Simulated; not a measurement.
# Cs, r2SCAN: a self-consistent calculation at fixed positions

Program: an electronic-structure code (development build), plane waves with its own PAW datasets. The system is an isolated atom, molecule or cluster in a periodic box.

## Input

Lengths are in Å, energies in eV and positions fractional. Keys for the starting density, mixing and convergence are left out.

```yaml
crystal:
  lattice:
    - [8.975473, 0.0, 0.0]
    - [0.0, 9.636404, 0.0]
    - [0.0, 0.0, 9.227216]
  atoms:
    - { symbol: Cs, position: [0.04072, 0.265415, 0.331473] }
kpoints:
  mp_grid: { grid: [1, 1, 1], shift: [0.0, 0.0, 0.0] }
magnetization:
  spin_polarized: false
scf:
  occupations: { method: methfessel_paxton, width: 0.0468 }
  lower_state_search: "off"
hamiltonian:
  pseudopotentials: { kind: paw }
  xc: r2scan
basis:
  ecutwfc: 500
```

## Result

- Free energy: -5685.3445 eV per cell, -5685.3445 eV per atom (its zero depends on the PAW datasets)
- Energy extrapolated to zero smearing: -5685.3412 eV per cell
- Valence electrons: 9
- k-points at the start of the run: 1
- Spin: not polarised

Electrons near each atom are the smooth valence density's integral over a sphere (radii in Å: Cs 1.40). The spheres may overlap, only waves up to 11 Å⁻¹ are summed, and the values aren't ionic charges.

| Atom | Electrons |
|---|---|
| Cs 1 | 6.65 |

Long-wave Fourier components of the smooth valence density, as its integral over the cell times exp(-iG·r), in electrons:

| h k l | d, Å | Re | Im |
|---|---|---|---|
| 0 1 0 | 9.636 | -0.74 | -7.61 |
| 0 0 1 | 9.227 | -3.68 | -6.56 |
| 1 0 0 | 8.976 | 7.20 | -1.88 |
| 0 1 1 | 6.665 | -5.49 | 3.83 |
| 0 1 -1 | 6.665 | 6.13 | 2.70 |
| 1 1 0 | 6.568 | -2.29 | -6.23 |
| 1 -1 0 | 6.568 | 1.05 | 6.55 |
| 1 0 1 | 6.434 | -4.56 | -4.72 |
| 1 0 -1 | 6.434 | -1.66 | 6.35 |
| 1 1 1 | 5.351 | -3.86 | 4.52 |
| 1 1 -1 | 5.351 | 5.86 | 0.94 |
| 1 -1 1 | 5.351 | 4.65 | -3.69 |
| 1 -1 -1 | 5.351 | -5.57 | -2.05 |
| 0 2 0 | 4.818 | -5.45 | 1.07 |

This state isn't known to be the ground state.
